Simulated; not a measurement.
# Pt6In, revPBE: a self-consistent calculation at fixed positions

Program: an electronic-structure code (development build), plane waves with its own PAW datasets. The cell is a crystal's, with a point defect. It was generated, and needn't be a real material.

## Input

Lengths are in Å, energies in eV and positions fractional. Keys for the starting density, mixing and convergence are left out.

```yaml
crystal:
  lattice:
    - [4.077045, -0.007858, -3.92591]
    - [-0.00245, 4.102244, 0.005409]
    - [4.152641, 0.002959, 4.001505]
  atoms:
    - { symbol: Pt, position: [0.252225, 0.519014, 0.297519] }
    - { symbol: Pt, position: [0.73632, 0.50581, 0.736089] }
    - { symbol: Pt, position: [0.238474, 0.464703, 0.77742] }
    - { symbol: Pt, position: [0.752307, 0.575483, 0.275445] }
    - { symbol: Pt, position: [0.997657, 0.940765, 0.467381] }
    - { symbol: Pt, position: [0.491136, 0.008231, 0.002852] }
    - { symbol: In, position: [0.509513, 0.012681, 0.513818] }
kpoints:
  mp_grid: { grid: [3, 5, 3], shift: [0.5, 0.5, 0.5] }
magnetization:
  spin_polarized: false
scf:
  occupations: { method: fermi_dirac, width: 0.012 }
  lower_state_search: "off"
hamiltonian:
  pseudopotentials: { kind: paw }
  xc: revpbe
basis:
  ecutwfc: 420
```

## Result

- Free energy: -80798.9364 eV per cell, -11542.7052 eV per atom (its zero depends on the PAW datasets)
- Energy extrapolated to zero smearing: -80798.9348 eV per cell
- Valence electrons: 121
- k-points at the start of the run: 23
- Spin: not polarised

Electrons near each atom are the smooth valence density's integral over a sphere (radii in Å: Pt 1.40, In 1.40). The spheres may overlap, only waves up to 11 Å⁻¹ are summed, and the values aren't ionic charges.

| Atom | Electrons |
|---|---|
| Pt 1 | 16.98 |
| Pt 2 | 16.89 |
| Pt 3 | 16.79 |
| Pt 4 | 17.08 |
| Pt 5 | 17.14 |
| Pt 6 | 16.80 |
| In 7 | 11.67 |

Long-wave Fourier components of the smooth valence density, as its integral over the cell times exp(-iG·r), in electrons:

| h k l | d, Å | Re | Im |
|---|---|---|---|
| 0 0 1 | 5.763 | -16.2 | -1.87 |
| 1 0 0 | 5.656 | -11.0 | 0.00 |
| 1 0 1 | 4.114 | -16.8 | -6.74 |
| 0 1 0 | 4.102 | -16.7 | 8.81 |
| 1 0 -1 | 3.963 | -17.0 | 0.35 |
| 0 1 1 | 3.344 | 7.02 | -9.28 |
| 0 1 -1 | 3.340 | -12.6 | -2.69 |
| 1 -1 0 | 3.325 | -1.55 | -4.42 |
| 1 1 0 | 3.316 | -15.7 | 6.36 |
| 1 -1 1 | 2.907 | -12.9 | 0.61 |
| 1 1 1 | 2.903 | -10.9 | -5.23 |
| 0 0 2 | 2.881 | -11.4 | 13.4 |
| 1 -1 -1 | 2.854 | -12.9 | 6.78 |
| 1 1 -1 | 2.846 | -14.7 | -2.51 |

This state isn't known to be the ground state.
